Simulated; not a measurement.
# Cd4Ni12N4, PBE +U: a self-consistent calculation at fixed positions

Program: an electronic-structure code (development build), plane waves with its own PAW datasets. The cell is a slab in vacuum. It was generated, and needn't be a real material.

## Input

Lengths are in Å, energies in eV and positions fractional. Keys for the starting density, mixing and convergence are left out.

```yaml
crystal:
  lattice:
    - [3.804634, 0.0, 0.0]
    - [0.091777, 3.834164, 0.0]
    - [0.0, 0.0, 30.55900214]
  atoms:
    - { symbol: Cd, position: [0.96563, 0.022671, 0.34304044] }
    - { symbol: Cd, position: [0.931961, 0.05338, 0.46899972] }
    - { symbol: Cd, position: [0.889846, 0.085497, 0.59358662] }
    - { symbol: Cd, position: [0.861343, 0.112774, 0.72050525] }
    - { symbol: Ni, position: [0.461315, 0.523071, 0.34191711] }
    - { symbol: Ni, position: [0.423662, 0.54574, 0.46745196] }
    - { symbol: Ni, position: [0.40305, 0.589161, 0.59411803] }
    - { symbol: Ni, position: [0.353687, 0.616641, 0.72184956] }
    - { symbol: Ni, position: [0.995604, 0.504085, 0.27870992] }
    - { symbol: Ni, position: [0.946234, 0.53701, 0.40538388] }
    - { symbol: Ni, position: [0.912363, 0.558921, 0.53003831] }
    - { symbol: Ni, position: [0.878487, 0.600592, 0.65703147] }
    - { symbol: Ni, position: [0.502688, 0.014268, 0.27876341] }
    - { symbol: Ni, position: [0.458297, 0.032192, 0.40468147] }
    - { symbol: Ni, position: [0.418138, 0.0716, 0.5301181] }
    - { symbol: Ni, position: [0.375177, 0.094942, 0.65667368] }
    - { symbol: "N", position: [0.501641, 0.504714, 0.27815044] }
    - { symbol: "N", position: [0.450619, 0.541993, 0.40559083] }
    - { symbol: "N", position: [0.42108, 0.568036, 0.53194823] }
    - { symbol: "N", position: [0.374204, 0.589663, 0.65693851] }
kpoints:
  mp_grid: { grid: [5, 5, 1], shift: [0.5, 0.0, 0.0] }
magnetization:
  spin_polarized: false
scf:
  occupations: { method: fermi_dirac }
hamiltonian:
  pseudopotentials: { kind: paw }
  xc: pbe
  hubbard:
    sites: [{ species: Ni, l: d, u_eff: 5.99 }]
    projectors: all-electron-ortho-atomic
efield:
  axis: 3
  dipole_correction: true
basis:
  ecutwfc: 420
```

## Result

- Free energy: -104598.1370 eV per cell, -5229.9069 eV per atom (its zero depends on the PAW datasets)
- Energy extrapolated to zero smearing: -104597.9857 eV per cell
- Valence electrons: 316
- k-points at the start of the run: 13
- Spin: not polarised

Electrons near each atom are the smooth valence density's integral over a sphere (radii in Å: Cd 1.40, Ni 1.38, N 1.02). The spheres may overlap, only waves up to 11 Å⁻¹ are summed, and the values aren't ionic charges.

| Atom | Electrons |
|---|---|
| Cd 1 | 18.95 |
| Cd 2 | 18.97 |
| Cd 3 | 18.95 |
| Cd 4 | 18.79 |
| Ni 5 | 18.13 |
| Ni 6 | 18.20 |
| Ni 7 | 18.22 |
| Ni 8 | 17.62 |
| Ni 9 | 18.01 |
| Ni 10 | 18.27 |
| Ni 11 | 18.28 |
| Ni 12 | 18.25 |
| Ni 13 | 17.97 |
| Ni 14 | 18.23 |
| Ni 15 | 18.24 |
| Ni 16 | 18.20 |
| N 17 | 4.90 |
| N 18 | 5.05 |
| N 19 | 5.04 |
| N 20 | 5.01 |

Eigenvalues of the Hubbard occupation matrices (for one spin):

- Ni 5 3d: 0.69 0.94 0.95 0.95 0.97
- Ni 6 3d: 0.69 0.94 0.95 0.95 0.97
- Ni 7 3d: 0.69 0.94 0.95 0.95 0.97
- Ni 8 3d: 0.76 0.93 0.96 0.96 0.96
- Ni 9 3d: 0.66 0.92 0.94 0.97 0.98
- Ni 10 3d: 0.68 0.94 0.95 0.95 0.97
- Ni 11 3d: 0.68 0.95 0.95 0.95 0.97
- Ni 12 3d: 0.69 0.94 0.95 0.96 0.96
- Ni 13 3d: 0.69 0.91 0.92 0.97 0.98
- Ni 14 3d: 0.69 0.94 0.95 0.95 0.97
- Ni 15 3d: 0.69 0.94 0.95 0.95 0.97
- Ni 16 3d: 0.69 0.94 0.95 0.95 0.96

Long-wave Fourier components of the smooth valence density, as its integral over the cell times exp(-iG·r), in electrons:

| h k l | d, Å | Re | Im |
|---|---|---|---|
| 0 0 1 | 30.559 | -200 | -2.21 |
| 0 0 2 | 15.280 | -2.21 | 0.55 |
| 0 0 3 | 10.186 | 66.8 | 1.72 |
| 0 0 4 | 7.640 | 3.90 | 0.20 |
| 0 0 5 | 6.112 | -42.6 | -3.18 |
| 0 0 6 | 5.093 | -3.69 | -0.23 |
| 0 0 7 | 4.366 | 31.7 | 9.22 |
| 0 1 0 | 3.834 | -13.0 | 2.92 |
| 0 0 8 | 3.820 | 7.94 | -13.8 |
| 0 1 1 | 3.804 | 5.68 | 1.07 |
| 0 1 -1 | 3.804 | 10.7 | -5.24 |
| 1 0 0 | 3.804 | -12.6 | -3.54 |
| 1 0 1 | 3.774 | 10.6 | 5.96 |
| 1 0 -1 | 3.774 | 5.63 | -0.91 |

This state isn't known to be the ground state.
